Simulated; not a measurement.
# Mg5BaAu2, r2SCAN: a self-consistent calculation at fixed positions

Program: an electronic-structure code (development build), plane waves with its own PAW datasets. The cell is a crystal's, with a point defect. It was generated, and needn't be a real material.

## Input

Lengths are in Å, energies in eV and positions fractional. Keys for the starting density, mixing and convergence are left out.

```yaml
crystal:
  lattice:
    - [4.795644, -0.070767, 0.070031]
    - [-2.459108, 4.350908, 0.090825]
    - [0.126684, 0.262859, 9.218219]
  atoms:
    - { symbol: Mg, position: [0.335842, 0.668347, 0.586827] }
    - { symbol: Mg, position: [0.688486, 0.339287, 0.081429] }
    - { symbol: Mg, position: [0.320116, 0.677459, 0.924798] }
    - { symbol: Ba, position: [0.663205, 0.349681, 0.400488] }
    - { symbol: Mg, position: [0.999719, 0.027412, 0.24606] }
    - { symbol: Mg, position: [0.015198, 0.996461, 0.740094] }
    - { symbol: Au, position: [0.322876, 0.668091, 0.256067] }
    - { symbol: Au, position: [0.696676, 0.331208, 0.736057] }
kpoints:
  mp_grid: { grid: [4, 4, 2], shift: [0.5, 0.5, 0.0] }
magnetization:
  spin_polarized: false
scf:
  occupations: { method: cold, width: 0.0153 }
  lower_state_search: "off"
hamiltonian:
  pseudopotentials: { kind: paw }
  xc: r2scan
basis:
  ecutwfc: 500
```

## Result

- Free energy: -41924.4623 eV per cell, -5240.5578 eV per atom (its zero depends on the PAW datasets)
- Energy extrapolated to zero smearing: -41924.4622 eV per cell
- Valence electrons: 98
- k-points at the start of the run: 16
- Spin: not polarised

Electrons near each atom are the smooth valence density's integral over a sphere (radii in Å: Mg 1.40, Ba 1.40, Au 1.40). The spheres may overlap, only waves up to 11 Å⁻¹ are summed, and the values aren't ionic charges.

| Atom | Electrons |
|---|---|
| Mg 1 | 8.87 |
| Mg 2 | 8.85 |
| Mg 3 | 8.75 |
| Ba 4 | 7.58 |
| Mg 5 | 8.99 |
| Mg 6 | 8.88 |
| Au 7 | 17.95 |
| Au 8 | 17.85 |

Long-wave Fourier components of the smooth valence density, as its integral over the cell times exp(-iG·r), in electrons:

| h k l | d, Å | Re | Im |
|---|---|---|---|
| 0 0 1 | 9.204 | -1.11 | -0.60 |
| 0 0 2 | 4.602 | -32.2 | -4.98 |
| 0 1 0 | 4.309 | -13.8 | 1.66 |
| 1 -1 0 | 4.243 | -18.2 | 3.24 |
| 1 0 0 | 4.136 | -8.64 | -2.14 |
| 0 1 1 | 3.993 | 10.5 | -0.99 |
| 1 -1 -1 | 3.857 | -14.9 | 0.58 |
| 1 0 1 | 3.850 | -12.0 | 2.62 |
| 1 -1 1 | 3.850 | 9.74 | -3.82 |
| 0 1 -1 | 3.818 | -11.0 | -1.91 |
| 1 0 -1 | 3.699 | 12.4 | 0.91 |
| 0 1 2 | 3.241 | -13.3 | 4.60 |
| 1 0 2 | 3.161 | -5.24 | -1.64 |
| 1 -1 -2 | 3.123 | -3.09 | -0.79 |

This state isn't known to be the ground state.
